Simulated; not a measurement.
# CoO2H2, HSE06: a self-consistent calculation at fixed positions

Program: an electronic-structure code (development build), plane waves with its own PAW datasets. The cell is a known structure type with other elements put in, at an estimated volume. It was generated, and needn't be a real material.

## Input

Lengths are in Å, energies in eV and positions fractional. Keys for the starting density, mixing and convergence are left out.

```yaml
crystal:
  lattice:
    - [1.618557, 2.80342, 0.0]
    - [-1.618557, 2.80342, 0.0]
    - [0.0, 0.0, 4.462236]
  atoms:
    - { symbol: Co, position: [0.0, 0.0, 0.0], spin: 3.0 }
    - { symbol: O, position: [0.3333, 0.3334, 0.226] }
    - { symbol: O, position: [0.6667, 0.6666, 0.774] }
    - { symbol: H, position: [0.3333, 0.3334, 0.446] }
    - { symbol: H, position: [0.6667, 0.6666, 0.554] }
kpoints:
  mp_grid: { grid: [4, 4, 2], shift: [0, 0, 0] }
magnetization:
  spin_polarized: true
scf:
  occupations: { method: gaussian, width: 0.1031 }
hamiltonian:
  pseudopotentials: { kind: paw }
  xc: hse06
basis:
  ecutwfc: 420
```

## Result

The hybrid ran on the mesh above. Its free energy and density were then corrected to a 6×6×4 mesh, by adding the change that a PBE run showed between the two meshes.

- Free energy: -6291.4350 eV per cell, -1258.2870 eV per atom (its zero depends on the PAW datasets)
- Valence electrons: 31
- k-points at the start of the run: 14
- Spin: collinear
- Total spin moment of the cell: about 3.0 μB

Electrons near each atom are the smooth valence density's integral over a sphere (radii in Å: Co 1.39, O 0.95, H 0.66). The spheres may overlap, only waves up to 11 Å⁻¹ are summed, and the values aren't ionic charges. The spin moments are the program's own, from other spheres that don't overlap.

| Atom | Electrons | Spin moment, μB |
|---|---|---|
| Co 1 | 16.32 | 2.66 |
| O 2 | 5.89 | 0.05 |
| O 3 | 5.89 | 0.05 |
| H 4 | 1.02 | 0.00 |
| H 5 | 1.02 | 0.00 |

Long-wave Fourier components of the smooth valence density, as its integral over the cell times exp(-iG·r), in electrons:

| h k l | d, Å | Re | Im |
|---|---|---|---|
| 0 0 1 | 4.462 | 14.7 | 0.00 |
| 0 1 0 | 2.803 | 7.28 | 0.00 |
| 1 0 0 | 2.803 | 7.24 | 0.00 |
| 1 1 0 | 2.803 | 7.24 | 0.00 |
| 0 1 1 | 2.374 | 4.12 | 0.00 |
| 0 1 -1 | 2.374 | 17.4 | 0.00 |
| 1 0 1 | 2.374 | 4.05 | 0.00 |
| 1 0 -1 | 2.374 | 17.4 | 0.00 |
| 1 1 1 | 2.374 | 17.4 | 0.00 |
| 1 1 -1 | 2.374 | 4.05 | 0.00 |
| 0 0 2 | 2.231 | 4.19 | 0.00 |
| 0 1 2 | 1.746 | 9.84 | 0.00 |
| 0 1 -2 | 1.746 | 11.5 | 0.00 |
| 1 0 2 | 1.746 | 9.68 | 0.00 |

This state isn't known to be the ground state. A hybrid can settle in a wrong state on a partly filled d or f shell, so these values are doubtful.
